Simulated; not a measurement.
# Ga2H2Ge2Ca2, PBE: a self-consistent calculation at fixed positions

Program: an electronic-structure code (development build), plane waves with its own PAW datasets. The cell is strained, with displaced atoms. It was generated, and needn't be a real material.

## Input

Lengths are in Å, energies in eV and positions fractional. Keys for the starting density, mixing and convergence are left out.

```yaml
crystal:
  lattice:
    - [2.247268, 3.437131, -4.702507]
    - [-2.12043, 3.592158, 0.170963]
    - [1.888615, 3.686577, 4.734247]
  atoms:
    - { symbol: Ga, position: [0.061539, 0.686296, 0.615205] }
    - { symbol: Ga, position: [0.559157, 0.648027, 0.119799] }
    - { symbol: H, position: [0.361227, 0.657004, 0.28088] }
    - { symbol: H, position: [0.873661, 0.673193, 0.8046] }
    - { symbol: Ge, position: [0.451255, 0.326012, 0.888281] }
    - { symbol: Ge, position: [0.930273, 0.354783, 0.371107] }
    - { symbol: Ca, position: [0.006342, 0.999992, 0.999624] }
    - { symbol: Ca, position: [0.494082, 0.032848, 0.481983] }
kpoints:
  mp_grid: { grid: [3, 5, 3], shift: [0.0, 0.5, 0.5] }
magnetization:
  spin_polarized: false
scf:
  occupations: { method: fermi_dirac }
  lower_state_search: "off"
hamiltonian:
  pseudopotentials: { kind: paw }
  xc: pbe
basis:
  ecutwfc: 420
```

## Result

- Free energy: -19824.5758 eV per cell, -2478.0720 eV per atom (its zero depends on the PAW datasets)
- Energy extrapolated to zero smearing: -19824.5749 eV per cell
- Valence electrons: 76
- k-points at the start of the run: 23
- Spin: not polarised

Electrons near each atom are the smooth valence density's integral over a sphere (radii in Å: Ga 1.40, H 0.66, Ge 1.40, Ca 1.40). The spheres may overlap, only waves up to 11 Å⁻¹ are summed, and the values aren't ionic charges.

| Atom | Electrons |
|---|---|
| Ga 1 | 12.20 |
| Ga 2 | 12.37 |
| H 3 | 0.68 |
| H 4 | 0.66 |
| Ge 5 | 13.08 |
| Ge 6 | 13.12 |
| Ca 7 | 8.46 |
| Ca 8 | 8.43 |

Long-wave Fourier components of the smooth valence density, as its integral over the cell times exp(-iG·r), in electrons:

| h k l | d, Å | Re | Im |
|---|---|---|---|
| 1 0 0 | 5.814 | -0.59 | 0.70 |
| 0 0 1 | 5.606 | 0.89 | -2.15 |
| 1 0 -1 | 4.704 | -25.9 | -0.49 |
| 0 1 1 | 3.926 | -1.35 | 1.49 |
| 1 1 0 | 3.694 | 2.15 | 1.47 |
| 0 1 0 | 3.626 | -9.58 | -0.87 |
| 1 0 1 | 3.590 | -6.00 | 0.65 |
| 1 1 1 | 3.573 | -10.4 | -0.17 |
| 1 -1 -1 | 3.007 | 16.4 | -1.45 |
| 0 1 2 | 2.919 | 41.0 | -2.12 |
| 2 0 -1 | 2.914 | -0.01 | -1.17 |
| 2 0 0 | 2.907 | 37.6 | 1.84 |
| 1 0 -2 | 2.834 | 0.12 | 0.10 |
| 0 0 2 | 2.803 | 11.9 | 2.96 |

This state isn't known to be the ground state.
